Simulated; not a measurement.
# Pr4In2Ge4, PBE: a self-consistent calculation at fixed positions

Program: an electronic-structure code (development build), plane waves with its own PAW datasets. The cell is a known structure type with other elements put in, at an estimated volume. It was generated, and needn't be a real material.

## Input

Lengths are in Å, energies in eV and positions fractional. Keys for the starting density, mixing and convergence are left out.

```yaml
crystal:
  lattice:
    - [7.52764224, 0.0, 0.0]
    - [0.0, 7.52764224, 0.0]
    - [0.0, 0.0, 4.49933031]
  atoms:
    - { symbol: Pr, position: [0.17477, 0.67477, 0.5], spin: 2.0 }
    - { symbol: Pr, position: [0.32523, 0.17477, 0.5], spin: 2.0 }
    - { symbol: Pr, position: [0.82523, 0.32523, 0.5], spin: 2.0 }
    - { symbol: Pr, position: [0.67477, 0.82523, 0.5], spin: 2.0 }
    - { symbol: In, position: [0.0, 0.0, 0.0] }
    - { symbol: In, position: [0.5, 0.5, 0.0] }
    - { symbol: Ge, position: [0.377, 0.877, 0.0] }
    - { symbol: Ge, position: [0.123, 0.377, 0.0] }
    - { symbol: Ge, position: [0.623, 0.123, 0.0] }
    - { symbol: Ge, position: [0.877, 0.623, 0.0] }
kpoints:
  mp_grid: { grid: [3, 3, 4], shift: [0.0, 0.0, 0.0] }
magnetization:
  spin_polarized: true
scf:
  occupations: { method: fermi_dirac }
hamiltonian:
  pseudopotentials: { kind: paw }
  xc: pbe
basis:
  ecutwfc: 420
```

## Result

- Free energy: -56121.0790 eV per cell, -5612.1079 eV per atom (its zero depends on the PAW datasets)
- Energy extrapolated to zero smearing: -56120.6863 eV per cell
- Valence electrons: 134
- k-points at the start of the run: 9
- Spin: collinear
- Total spin moment of the cell: about 9.2 μB

Electrons near each atom are the smooth valence density's integral over a sphere (radii in Å: Pr 1.40, In 1.40, Ge 1.40). The spheres may overlap, only waves up to 11 Å⁻¹ are summed, and the values aren't ionic charges. The spin moments are the program's own, from other spheres that don't overlap.

| Atom | Electrons | Spin moment, μB |
|---|---|---|
| Pr 1 | 10.47 | 2.15 |
| Pr 2 | 10.47 | 2.15 |
| Pr 3 | 10.47 | 2.15 |
| Pr 4 | 10.47 | 2.15 |
| In 5 | 11.46 | 0.00 |
| In 6 | 11.46 | 0.00 |
| Ge 7 | 12.98 | -0.02 |
| Ge 8 | 12.98 | -0.02 |
| Ge 9 | 12.98 | -0.02 |
| Ge 10 | 12.98 | -0.02 |

Long-wave Fourier components of the smooth valence density, as its integral over the cell times exp(-iG·r), in electrons:

| h k l | d, Å | Re | Im |
|---|---|---|---|
| 1 1 0 | 5.323 | -11.7 | 0.00 |
| 1 -1 0 | 5.323 | -11.7 | 0.00 |
| 0 0 1 | 4.499 | 31.9 | 0.00 |
| 0 2 0 | 3.764 | 1.85 | 0.00 |
| 2 0 0 | 3.764 | 1.85 | 0.00 |
| 1 1 1 | 3.436 | 1.03 | 0.00 |
| 1 1 -1 | 3.436 | 1.03 | 0.00 |
| 1 -1 1 | 3.436 | 1.03 | 0.00 |
| 1 -1 -1 | 3.436 | 1.03 | 0.00 |
| 1 2 0 | 3.366 | 10.2 | 0.00 |
| 1 -2 0 | 3.366 | -10.2 | 0.00 |
| 2 1 0 | 3.366 | -10.2 | 0.00 |
| 2 -1 0 | 3.366 | 10.2 | 0.00 |
| 0 2 1 | 2.887 | 27.9 | 0.00 |

This state isn't known to be the ground state. An open f shell has many self-consistent states, and a run often ends in a higher one.
